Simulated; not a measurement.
# I2Ba2H2, Hartree-Fock: a self-consistent calculation at fixed positions

Program: an electronic-structure code (development build), plane waves with its own PAW datasets. The cell is strained, with displaced atoms. It was generated, and needn't be a real material.

## Input

Lengths are in Å, energies in eV and positions fractional. Keys for the starting density, mixing and convergence are left out.

```yaml
crystal:
  lattice:
    - [4.762517, -0.021511, -0.046191]
    - [-0.021511, 4.861142, -0.024548]
    - [-0.075926, -0.040351, 7.885312]
  atoms:
    - { symbol: I, position: [0.256921, 0.252023, 0.660995] }
    - { symbol: I, position: [0.758809, 0.746442, 0.336933] }
    - { symbol: Ba, position: [0.241973, 0.262369, 0.176126] }
    - { symbol: Ba, position: [0.757882, 0.758382, 0.823996] }
    - { symbol: H, position: [0.758572, 0.240907, 0.993996] }
    - { symbol: H, position: [0.244972, 0.734038, 0.992766] }
kpoints:
  mp_grid: { grid: [2, 2, 1], shift: [0, 0, 0] }
magnetization:
  spin_polarized: false
scf:
  occupations: { method: gaussian, width: 0.0387 }
hamiltonian:
  pseudopotentials: { kind: paw }
  xc: hf
basis:
  ecutwfc: 420
```

## Result

The hybrid ran on the mesh above. Its free energy and density were then corrected to a 4×4×3 mesh, by adding the change that a PBE run showed between the two meshes.

- Free energy: -26705.4709 eV per cell, -4450.9118 eV per atom (its zero depends on the PAW datasets)
- Valence electrons: 56
- k-points at the start of the run: 4
- Spin: not polarised

Electrons near each atom are the smooth valence density's integral over a sphere (radii in Å: I 1.40, Ba 1.40, H 0.66). The spheres may overlap, only waves up to 11 Å⁻¹ are summed, and the values aren't ionic charges.

| Atom | Electrons |
|---|---|
| I 1 | 15.17 |
| I 2 | 15.17 |
| Ba 3 | 7.26 |
| Ba 4 | 7.26 |
| H 5 | 0.66 |
| H 6 | 0.66 |

Long-wave Fourier components of the smooth valence density, as its integral over the cell times exp(-iG·r), in electrons:

| h k l | d, Å | Re | Im |
|---|---|---|---|
| 0 0 1 | 7.884 | -7.01 | -0.01 |
| 0 1 0 | 4.861 | -0.69 | 0.00 |
| 1 0 0 | 4.762 | 0.86 | -0.01 |
| 0 1 -1 | 4.157 | -12.1 | -0.57 |
| 0 1 1 | 4.119 | 12.4 | 0.87 |
| 1 0 -1 | 4.111 | -12.0 | 1.23 |
| 1 0 1 | 4.041 | 12.4 | -0.91 |
| 0 0 2 | 3.942 | -15.1 | 0.02 |
| 1 -1 0 | 3.417 | 28.9 | -0.51 |
| 1 1 0 | 3.386 | -28.6 | 1.65 |
| 1 -1 -1 | 3.143 | -9.55 | 1.07 |
| 1 1 -1 | 3.135 | 10.0 | -0.33 |
| 1 -1 1 | 3.128 | -9.58 | 0.88 |
| 1 1 1 | 3.088 | 9.03 | 0.01 |

This state isn't known to be the ground state.
